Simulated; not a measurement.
# Be2K2F8Pb, PBE: a self-consistent calculation at fixed positions

Program: an electronic-structure code (development build), plane waves with its own PAW datasets. The cell is disordered. It was generated, and needn't be a real material.

## Input

Lengths are in Å, energies in eV and positions fractional. Keys for the starting density, mixing and convergence are left out.

```yaml
crystal:
  lattice:
    - [5.709504, 0.847457, 0.577262]
    - [0.222746, 5.577463, -0.12727]
    - [1.398263, -0.89947, 5.880575]
  atoms:
    - { symbol: Be, position: [0.20309, 0.182156, 0.690531] }
    - { symbol: Be, position: [0.489706, 0.754759, 0.640373] }
    - { symbol: K, position: [0.012444, 0.672053, 0.603891] }
    - { symbol: K, position: [0.512893, 0.846555, 0.175855] }
    - { symbol: F, position: [0.365422, 0.482146, 0.77419] }
    - { symbol: F, position: [0.065863, 0.758262, 0.181506] }
    - { symbol: Pb, position: [0.759295, 0.196516, 0.479305] }
    - { symbol: F, position: [0.418017, 0.140676, 0.886791] }
    - { symbol: F, position: [0.724179, 0.212757, 0.029231] }
    - { symbol: F, position: [0.310443, 0.463159, 0.063687] }
    - { symbol: F, position: [0.203716, 0.833186, 0.928669] }
    - { symbol: F, position: [0.977508, 0.537495, 0.016575] }
    - { symbol: F, position: [0.611811, 0.403854, 0.870986] }
kpoints:
  mp_grid: { grid: [4, 4, 3], shift: [0.0, 0.0, 0.0] }
magnetization:
  spin_polarized: false
scf:
  occupations: { method: fermi_dirac }
  lower_state_search: "off"
hamiltonian:
  pseudopotentials: { kind: paw }
  xc: pbe
basis:
  ecutwfc: 420
```

## Result

- Free energy: -21612.5414 eV per cell, -1662.5032 eV per atom (its zero depends on the PAW datasets)
- Energy extrapolated to zero smearing: -21612.3764 eV per cell
- Valence electrons: 92
- k-points at the start of the run: 26
- Spin: not polarised

Electrons near each atom are the smooth valence density's integral over a sphere (radii in Å: Be 1.31, K 1.40, F 0.96, Pb 1.40). The spheres may overlap, only waves up to 11 Å⁻¹ are summed, and the values aren't ionic charges.

| Atom | Electrons |
|---|---|
| Be 1 | 1.31 |
| Be 2 | 1.51 |
| K 3 | 7.92 |
| K 4 | 7.91 |
| F 5 | 6.73 |
| F 6 | 6.64 |
| Pb 7 | 11.85 |
| F 8 | 6.66 |
| F 9 | 6.59 |
| F 10 | 6.64 |
| F 11 | 6.69 |
| F 12 | 6.62 |
| F 13 | 6.68 |

Long-wave Fourier components of the smooth valence density, as its integral over the cell times exp(-iG·r), in electrons:

| h k l | d, Å | Re | Im |
|---|---|---|---|
| 0 0 1 | 5.676 | 23.2 | 6.40 |
| 1 0 0 | 5.366 | -4.26 | -1.55 |
| 0 1 0 | 5.343 | -10.1 | -1.70 |
| 1 0 1 | 4.793 | -3.13 | -20.0 |
| 0 1 -1 | 4.429 | -16.3 | 10.9 |
| 1 1 0 | 4.358 | 15.3 | 21.9 |
| 1 1 1 | 3.614 | -4.74 | 6.59 |
| 1 -1 1 | 3.523 | 7.18 | -1.39 |
| 0 1 1 | 3.510 | 0.29 | -6.18 |
| 1 -1 0 | 3.393 | -22.2 | -10.2 |
| 1 0 -1 | 3.371 | -13.0 | -6.25 |
| 1 1 -1 | 3.318 | 2.64 | -0.70 |
| 1 0 2 | 2.957 | 7.48 | -0.97 |
| 0 0 2 | 2.838 | 14.1 | -1.97 |

This state isn't known to be the ground state.
